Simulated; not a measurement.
# Ca4Si6Ag2, r2SCAN: a self-consistent calculation at fixed positions

Program: an electronic-structure code (development build), plane waves with its own PAW datasets. The cell is a slab in vacuum. It was generated, and needn't be a real material.

## Input

Lengths are in Å, energies in eV and positions fractional. Keys for the starting density, mixing and convergence are left out.

```yaml
crystal:
  lattice:
    - [5.933466, 0.0, 0.0]
    - [0.437006, -6.011052, 0.0]
    - [0.0, 0.0, 22.84135268]
  atoms:
    - { symbol: Ca, position: [0.000522, 0.50072, 0.52648348] }
    - { symbol: Ca, position: [0.500786, 0.000257, 0.52815262] }
    - { symbol: Ca, position: [0.70426, 0.785189, 0.37293872] }
    - { symbol: Ca, position: [0.212227, 0.29048, 0.37213208] }
    - { symbol: Si, position: [0.000262, 0.999227, 0.57829694] }
    - { symbol: Si, position: [0.491465, 0.505196, 0.48010186] }
    - { symbol: Si, position: [0.977964, 0.014024, 0.47996908] }
    - { symbol: Si, position: [0.510563, 0.4869, 0.57867297] }
    - { symbol: Si, position: [0.774151, 0.227262, 0.62641286] }
    - { symbol: Si, position: [0.724114, 0.270811, 0.42690842] }
    - { symbol: Ag, position: [0.266398, 0.727739, 0.62786792] }
    - { symbol: Ag, position: [0.22495, 0.780485, 0.42525231] }
kpoints:
  mp_grid: { grid: [3, 3, 1], shift: [0.0, 0.0, 0.0] }
magnetization:
  spin_polarized: false
scf:
  occupations: { method: fermi_dirac }
  lower_state_search: "off"
hamiltonian:
  pseudopotentials: { kind: paw }
  xc: r2scan
efield:
  axis: 3
  dipole_correction: true
  amplitude: 0.078
basis:
  ecutwfc: 500
```

## Result

- Free energy: -26328.6225 eV per cell, -2194.0519 eV per atom (its zero depends on the PAW datasets)
- Energy extrapolated to zero smearing: -26328.5078 eV per cell
- Valence electrons: 102
- k-points at the start of the run: 5
- Spin: not polarised

Electrons near each atom are the smooth valence density's integral over a sphere (radii in Å: Ca 1.40, Si 1.40, Ag 1.40). The spheres may overlap, only waves up to 11 Å⁻¹ are summed, and the values aren't ionic charges.

| Atom | Electrons |
|---|---|
| Ca 1 | 8.43 |
| Ca 2 | 8.43 |
| Ca 3 | 8.31 |
| Ca 4 | 8.31 |
| Si 5 | 3.63 |
| Si 6 | 3.59 |
| Si 7 | 3.62 |
| Si 8 | 3.58 |
| Si 9 | 3.30 |
| Si 10 | 3.40 |
| Ag 11 | 18.18 |
| Ag 12 | 18.27 |

Long-wave Fourier components of the smooth valence density, as its integral over the cell times exp(-iG·r), in electrons:

| h k l | d, Å | Re | Im |
|---|---|---|---|
| 0 0 1 | 22.841 | -84.0 | -1.92 |
| 0 0 2 | 11.421 | 40.9 | 3.94 |
| 0 0 3 | 7.614 | 2.82 | -5.86 |
| 0 1 0 | 6.011 | 0.66 | 27.3 |
| 1 0 0 | 5.918 | 0.48 | -27.4 |
| 0 1 1 | 5.813 | -4.43 | -23.9 |
| 0 1 -1 | 5.813 | 2.42 | -19.1 |
| 1 0 1 | 5.729 | 2.61 | 19.7 |
| 1 0 -1 | 5.729 | -4.13 | 23.2 |
| 0 0 4 | 5.710 | -26.4 | 6.53 |
| 0 1 2 | 5.319 | 4.05 | 11.0 |
| 0 1 -2 | 5.319 | -0.67 | 3.46 |
| 1 0 2 | 5.254 | -1.00 | -4.24 |
| 1 0 -2 | 5.254 | 3.69 | -9.87 |

This state isn't known to be the ground state.
